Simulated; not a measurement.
# NiV2Se4, r2SCAN: a self-consistent calculation at fixed positions

Program: an electronic-structure code (development build), plane waves with its own PAW datasets. The cell is strained, with displaced atoms. It was generated, and needn't be a real material.

## Input

Lengths are in Å, energies in eV and positions fractional. Keys for the starting density, mixing and convergence are left out.

```yaml
crystal:
  lattice:
    - [-0.00792, 3.481062, 0.003433]
    - [3.093118, -1.747607, -0.061197]
    - [0.527756, -0.012228, -11.566816]
  atoms:
    - { symbol: Ni, position: [0.964219, 0.996883, 0.997942] }
    - { symbol: V, position: [0.925907, 0.887937, 0.721255] }
    - { symbol: V, position: [0.018357, 0.099926, 0.26349] }
    - { symbol: Se, position: [0.322921, 0.66071, 0.621261] }
    - { symbol: Se, position: [0.679149, 0.388402, 0.362732] }
    - { symbol: Se, position: [0.317332, 0.661346, 0.109575] }
    - { symbol: Se, position: [0.667585, 0.338315, 0.879531] }
kpoints:
  mp_grid: { grid: [6, 6, 2], shift: [0.5, 0.5, 0.0] }
magnetization:
  spin_polarized: false
scf:
  occupations: { method: fermi_dirac }
  lower_state_search: "off"
hamiltonian:
  pseudopotentials: { kind: paw }
  xc: r2scan
basis:
  ecutwfc: 500
```

## Result

- Free energy: -33594.6902 eV per cell, -4799.2415 eV per atom (its zero depends on the PAW datasets)
- Energy extrapolated to zero smearing: -33594.5561 eV per cell
- Valence electrons: 108
- k-points at the start of the run: 36
- Spin: not polarised

Electrons near each atom are the smooth valence density's integral over a sphere (radii in Å: Ni 1.38, V 1.40, Se 1.40). The spheres may overlap, only waves up to 11 Å⁻¹ are summed, and the values aren't ionic charges.

| Atom | Electrons |
|---|---|
| Ni 1 | 17.90 |
| V 2 | 12.49 |
| V 3 | 12.44 |
| Se 4 | 15.40 |
| Se 5 | 15.36 |
| Se 6 | 15.31 |
| Se 7 | 15.25 |

Long-wave Fourier components of the smooth valence density, as its integral over the cell times exp(-iG·r), in electrons:

| h k l | d, Å | Re | Im |
|---|---|---|---|
| 0 0 1 | 11.555 | 16.2 | -0.21 |
| 0 0 2 | 5.777 | -3.07 | -1.55 |
| 0 0 3 | 3.852 | 27.3 | 3.08 |
| 0 1 0 | 3.083 | 0.96 | 3.02 |
| 1 -1 0 | 3.037 | 8.96 | 3.13 |
| 0 1 1 | 3.028 | 3.08 | -0.24 |
| 1 0 0 | 3.026 | 9.62 | 5.47 |
| 1 -1 -1 | 2.962 | 4.84 | 3.62 |
| 1 0 1 | 2.949 | 7.10 | 0.93 |
| 0 1 -1 | 2.932 | 22.4 | -3.67 |
| 1 -1 1 | 2.913 | 12.4 | 2.28 |
| 1 0 -1 | 2.905 | 13.5 | 3.67 |
| 0 0 4 | 2.889 | -14.1 | -3.68 |
| 0 1 2 | 2.796 | 36.4 | -0.44 |

This state isn't known to be the ground state.
